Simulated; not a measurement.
# Tm2Na6O8, PBE: a self-consistent calculation at fixed positions

Program: an electronic-structure code (development build), plane waves with its own PAW datasets. The cell is a known structure type with other elements put in, then strained and with its atoms displaced. It was generated, and needn't be a real material.

## Input

Lengths are in Å, energies in eV and positions fractional. Keys for the starting density, mixing and convergence are left out.

```yaml
crystal:
  lattice:
    - [0.00014, 4.877222, 3.366833]
    - [0.000149, -4.876924, 3.366402]
    - [6.733918, -0.000155, -3.366328]
  atoms:
    - { symbol: Tm, position: [0.139722, 0.130348, 0.260733] }
    - { symbol: Tm, position: [0.861053, 0.86536, 0.727179] }
    - { symbol: Na, position: [0.614756, 0.615219, 0.231367] }
    - { symbol: Na, position: [0.383507, 0.388881, 0.7756] }
    - { symbol: Na, position: [0.497194, 0.988738, 0.986837] }
    - { symbol: Na, position: [0.003299, 0.504405, 0.005917] }
    - { symbol: Na, position: [0.745732, 0.245417, 0.501311] }
    - { symbol: Na, position: [0.257071, 0.745131, 0.499083] }
    - { symbol: O, position: [0.752457, 0.754214, 0.002288] }
    - { symbol: O, position: [0.25901, 0.251571, 0.013248] }
    - { symbol: O, position: [0.495571, 0.491505, 0.491645] }
    - { symbol: O, position: [0.997669, 0.001486, 0.505047] }
    - { symbol: O, position: [0.382537, 0.91773, 0.30104] }
    - { symbol: O, position: [0.619236, 0.082846, 0.689563] }
    - { symbol: O, position: [0.91939, 0.389911, 0.30259] }
    - { symbol: O, position: [0.073193, 0.597825, 0.688491] }
kpoints:
  mp_grid: { grid: [4, 4, 3], shift: [0.0, 0.0, 0.5] }
magnetization:
  spin_polarized: false
scf:
  occupations: { method: fermi_dirac }
  lower_state_search: "off"
hamiltonian:
  pseudopotentials: { kind: paw }
  xc: pbe
basis:
  ecutwfc: 420
```

## Result

- Free energy: -39285.0337 eV per cell, -2455.3146 eV per atom (its zero depends on the PAW datasets)
- Energy extrapolated to zero smearing: -39284.4918 eV per cell
- Valence electrons: 148
- k-points at the start of the run: 26
- Spin: not polarised

Electrons near each atom are the smooth valence density's integral over a sphere (radii in Å: Tm 1.40, Na 1.40, O 0.95). The spheres may overlap, only waves up to 11 Å⁻¹ are summed, and the values aren't ionic charges.

| Atom | Electrons |
|---|---|
| Tm 1 | 20.88 |
| Tm 2 | 20.86 |
| Na 3 | 8.45 |
| Na 4 | 8.40 |
| Na 5 | 8.30 |
| Na 6 | 8.29 |
| Na 7 | 8.93 |
| Na 8 | 8.83 |
| O 9 | 5.55 |
| O 10 | 5.55 |
| O 11 | 5.55 |
| O 12 | 5.53 |
| O 13 | 5.50 |
| O 14 | 5.50 |
| O 15 | 5.45 |
| O 16 | 5.47 |

Long-wave Fourier components of the smooth valence density, as its integral over the cell times exp(-iG·r), in electrons:

| h k l | d, Å | Re | Im |
|---|---|---|---|
| 0 0 1 | 6.734 | -10.3 | -0.75 |
| 1 0 0 | 5.125 | 14.1 | -0.20 |
| 1 0 -1 | 5.125 | 17.6 | -1.51 |
| 0 1 0 | 5.124 | 15.2 | 0.56 |
| 0 1 -1 | 5.124 | 15.4 | -0.65 |
| 1 -1 0 | 4.877 | 23.4 | 0.63 |
| 1 -1 -1 | 3.950 | 7.91 | 0.51 |
| 1 -1 1 | 3.950 | 3.21 | -1.41 |
| 1 0 1 | 3.488 | -23.0 | -1.73 |
| 0 1 1 | 3.488 | -21.0 | 0.48 |
| 1 0 -2 | 3.488 | -21.5 | 4.72 |
| 0 1 -2 | 3.488 | -20.2 | 1.72 |
| 0 0 2 | 3.367 | -13.4 | -2.92 |
| 1 1 -1 | 3.367 | 19.0 | -1.26 |

This state isn't known to be the ground state.
